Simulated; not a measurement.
# LiP3Be2, r2SCAN: a self-consistent calculation at fixed positions

Program: an electronic-structure code (development build), plane waves with its own PAW datasets. The system is an isolated atom, molecule or cluster in a periodic box.

## Input

Lengths are in Å, energies in eV and positions fractional. Keys for the starting density, mixing and convergence are left out.

```yaml
crystal:
  lattice:
    - [10.298587, 0.0, 0.0]
    - [0.0, 9.366285, 0.0]
    - [0.0, 0.0, 10.968047]
  atoms:
    - { symbol: Li, position: [0.397667075, 0.383720266, 0.551004688] }
    - { symbol: P, position: [0.348983137, 0.600812182, 0.426252545] }
    - { symbol: Be, position: [0.544379705, 0.616279734, 0.485353328] }
    - { symbol: P, position: [0.550174875, 0.561264896, 0.672317848] }
    - { symbol: Be, position: [0.463258217, 0.452054717, 0.327682152] }
    - { symbol: P, position: [0.651016863, 0.435414991, 0.374830458] }
kpoints:
  mp_grid: { grid: [1, 1, 1], shift: [0.0, 0.0, 0.0] }
magnetization:
  spin_polarized: false
scf:
  occupations: { method: fermi_dirac }
  lower_state_search: "off"
hamiltonian:
  pseudopotentials: { kind: paw }
  xc: r2scan
basis:
  ecutwfc: 500
```

## Result

- Free energy: -2662.5307 eV per cell, -443.7551 eV per atom (its zero depends on the PAW datasets)
- Energy extrapolated to zero smearing: -2662.3907 eV per cell
- Valence electrons: 22
- k-points at the start of the run: 1
- Spin: not polarised

Electrons near each atom are the smooth valence density's integral over a sphere (radii in Å: Li 1.40, P 1.39, Be 1.31). The spheres may overlap, only waves up to 11 Å⁻¹ are summed, and the values aren't ionic charges.

| Atom | Electrons |
|---|---|
| Li 1 | 2.48 |
| P 2 | 4.33 |
| Be 3 | 1.94 |
| P 4 | 4.03 |
| Be 5 | 1.95 |
| P 6 | 4.21 |

Long-wave Fourier components of the smooth valence density, as its integral over the cell times exp(-iG·r), in electrons:

| h k l | d, Å | Re | Im |
|---|---|---|---|
| 0 0 1 | 10.968 | -14.9 | -2.21 |
| 1 0 0 | 10.299 | -15.3 | 0.05 |
| 0 1 0 | 9.366 | -17.1 | 1.65 |
| 1 0 1 | 7.508 | 10.0 | 1.27 |
| 1 0 -1 | 7.508 | 10.2 | 1.09 |
| 0 1 1 | 7.123 | 10.1 | 0.49 |
| 0 1 -1 | 7.123 | 12.7 | -2.76 |
| 1 1 0 | 6.929 | 13.7 | -1.67 |
| 1 -1 0 | 6.929 | 10.1 | 0.77 |
| 1 1 1 | 5.858 | -8.02 | -2.16 |
| 1 1 -1 | 5.858 | -10.1 | 2.40 |
| 1 -1 1 | 5.858 | -7.55 | 0.99 |
| 1 -1 -1 | 5.858 | -5.20 | -3.63 |
| 0 0 2 | 5.484 | 2.73 | 3.80 |

This state isn't known to be the ground state.
